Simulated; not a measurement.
# LaB6, ωPBEh: a self-consistent calculation at fixed positions

Program: an electronic-structure code (development build), plane waves with its own PAW datasets. The cell is strained, with displaced atoms. It was generated, and needn't be a real material.

## Input

Lengths are in Å, energies in eV and positions fractional. Keys for the starting density, mixing and convergence are left out.

```yaml
crystal:
  lattice:
    - [4.166873, -0.04104, -0.013399]
    - [-0.04104, 4.172264, -0.042223]
    - [-0.013399, -0.042223, 4.14452]
  atoms:
    - { symbol: La, position: [0.001278, 0.004119, 0.997423] }
    - { symbol: B, position: [0.497667, 0.490618, 0.20413] }
    - { symbol: B, position: [0.499111, 0.501905, 0.800133] }
    - { symbol: B, position: [0.205759, 0.49175, 0.509108] }
    - { symbol: B, position: [0.792521, 0.499963, 0.497811] }
    - { symbol: B, position: [0.495451, 0.19992, 0.500739] }
    - { symbol: B, position: [0.500752, 0.804917, 0.485593] }
kpoints:
  mp_grid: { grid: [3, 3, 3], shift: [0, 0, 0] }
magnetization:
  spin_polarized: false
scf:
  occupations: { method: fermi_dirac, width: 0.1018 }
hamiltonian:
  pseudopotentials: { kind: paw }
  xc: wpbeh
basis:
  ecutwfc: 420
```

## Result

The hybrid ran on the mesh above. Its free energy and density were then corrected to a 4×4×4 mesh, by adding the change that a PBE run showed between the two meshes.

- Free energy: -7190.5959 eV per cell, -1027.2280 eV per atom (its zero depends on the PAW datasets)
- Valence electrons: 29
- k-points at the start of the run: 14
- Spin: not polarised

Electrons near each atom are the smooth valence density's integral over a sphere (radii in Å: La 1.40, B 1.15). The spheres may overlap, only waves up to 11 Å⁻¹ are summed, and the values aren't ionic charges.

| Atom | Electrons |
|---|---|
| La 1 | 8.13 |
| B 2 | 3.64 |
| B 3 | 3.58 |
| B 4 | 3.59 |
| B 5 | 3.57 |
| B 6 | 3.66 |
| B 7 | 3.53 |

Long-wave Fourier components of the smooth valence density, as its integral over the cell times exp(-iG·r), in electrons:

| h k l | d, Å | Re | Im |
|---|---|---|---|
| 0 1 0 | 4.171 | -0.72 | -0.39 |
| 1 0 0 | 4.166 | -0.94 | -0.14 |
| 0 0 1 | 4.144 | -0.82 | 0.00 |
| 1 -1 0 | 2.977 | 5.12 | 0.01 |
| 0 1 -1 | 2.970 | 4.86 | 0.02 |
| 1 0 -1 | 2.948 | 4.88 | -0.23 |
| 1 0 1 | 2.928 | 4.99 | 0.21 |
| 1 1 0 | 2.919 | 4.69 | -0.05 |
| 0 1 1 | 2.910 | 4.72 | -0.05 |
| 1 -1 1 | 2.429 | 4.21 | 0.11 |
| 1 1 -1 | 2.408 | 4.40 | -0.10 |
| 1 -1 -1 | 2.407 | 4.18 | 0.01 |
| 1 1 1 | 2.365 | 4.01 | -0.02 |
| 0 2 0 | 2.086 | 3.17 | 0.08 |

This state isn't known to be the ground state.
